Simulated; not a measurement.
# Cs3BeCl6, a composed functional: a self-consistent calculation at fixed positions

Program: an electronic-structure code (development build), plane waves with its own PAW datasets. The cell is a known structure type with other elements put in, at an estimated volume. It was generated, and needn't be a real material.

## Input

Lengths are in Å, energies in eV and positions fractional. Keys for the starting density, mixing and convergence are left out.

```yaml
crystal:
  lattice:
    - [0.0, 5.31554, 5.31554]
    - [5.31554, 0.0, 5.31554]
    - [5.31554, 5.31554, 0.0]
  atoms:
    - { symbol: Cs, position: [0.25, 0.25, 0.25] }
    - { symbol: Cs, position: [0.75, 0.75, 0.75] }
    - { symbol: Cs, position: [0.0, 0.0, 0.0] }
    - { symbol: Be, position: [0.5, 0.5, 0.5] }
    - { symbol: Cl, position: [0.3076, 0.6924, 0.3076] }
    - { symbol: Cl, position: [0.3076, 0.6924, 0.6924] }
    - { symbol: Cl, position: [0.6924, 0.3076, 0.6924] }
    - { symbol: Cl, position: [0.6924, 0.3076, 0.3076] }
    - { symbol: Cl, position: [0.3076, 0.3076, 0.6924] }
    - { symbol: Cl, position: [0.6924, 0.6924, 0.3076] }
kpoints:
  mp_grid: { grid: [2, 2, 2], shift: [0, 0, 0] }
magnetization:
  spin_polarized: false
scf:
  occupations: { method: gaussian, width: 0.0456 }
hamiltonian:
  pseudopotentials: { kind: paw }
  xc: { preset: r2scan0, exx: 0.102 }
basis:
  ecutwfc: 500
```

## Result

The hybrid ran on the mesh above. Its free energy and density were then corrected to a 3×3×3 mesh, by adding the change that an r2SCAN run showed between the two meshes.

- Free energy: -23667.0378 eV per cell, -2366.7038 eV per atom (its zero depends on the PAW datasets)
- Valence electrons: 71
- k-points at the start of the run: 3
- Spin: not polarised

Electrons near each atom are the smooth valence density's integral over a sphere (radii in Å: Cs 1.40, Be 1.31, Cl 1.28). The spheres may overlap, only waves up to 11 Å⁻¹ are summed, and the values aren't ionic charges.

| Atom | Electrons |
|---|---|
| Cs 1 | 6.67 |
| Cs 2 | 6.67 |
| Cs 3 | 6.72 |
| Be 4 | 3.16 |
| Cl 5 | 6.29 |
| Cl 6 | 6.29 |
| Cl 7 | 6.29 |
| Cl 8 | 6.29 |
| Cl 9 | 6.29 |
| Cl 10 | 6.29 |

Long-wave Fourier components of the smooth valence density, as its integral over the cell times exp(-iG·r), in electrons:

| h k l | d, Å | Re | Im |
|---|---|---|---|
| 0 0 1 | 6.138 | -7.53 | 0.00 |
| 0 1 0 | 6.138 | -7.53 | 0.00 |
| 1 0 0 | 6.138 | -7.53 | 0.00 |
| 1 1 1 | 6.138 | -7.53 | 0.00 |
| 0 1 1 | 5.316 | 9.52 | 0.00 |
| 1 0 1 | 5.316 | 9.52 | 0.00 |
| 1 1 0 | 5.316 | 9.52 | 0.00 |
| 0 1 -1 | 3.759 | 9.06 | 0.00 |
| 1 0 -1 | 3.759 | 9.06 | 0.00 |
| 1 1 2 | 3.759 | 9.06 | 0.00 |
| 1 2 1 | 3.759 | 9.06 | 0.00 |
| 1 -1 0 | 3.759 | 9.06 | 0.00 |
| 2 1 1 | 3.759 | 9.06 | 0.00 |
| 0 1 2 | 3.205 | 4.23 | 0.00 |

This state isn't known to be the ground state.
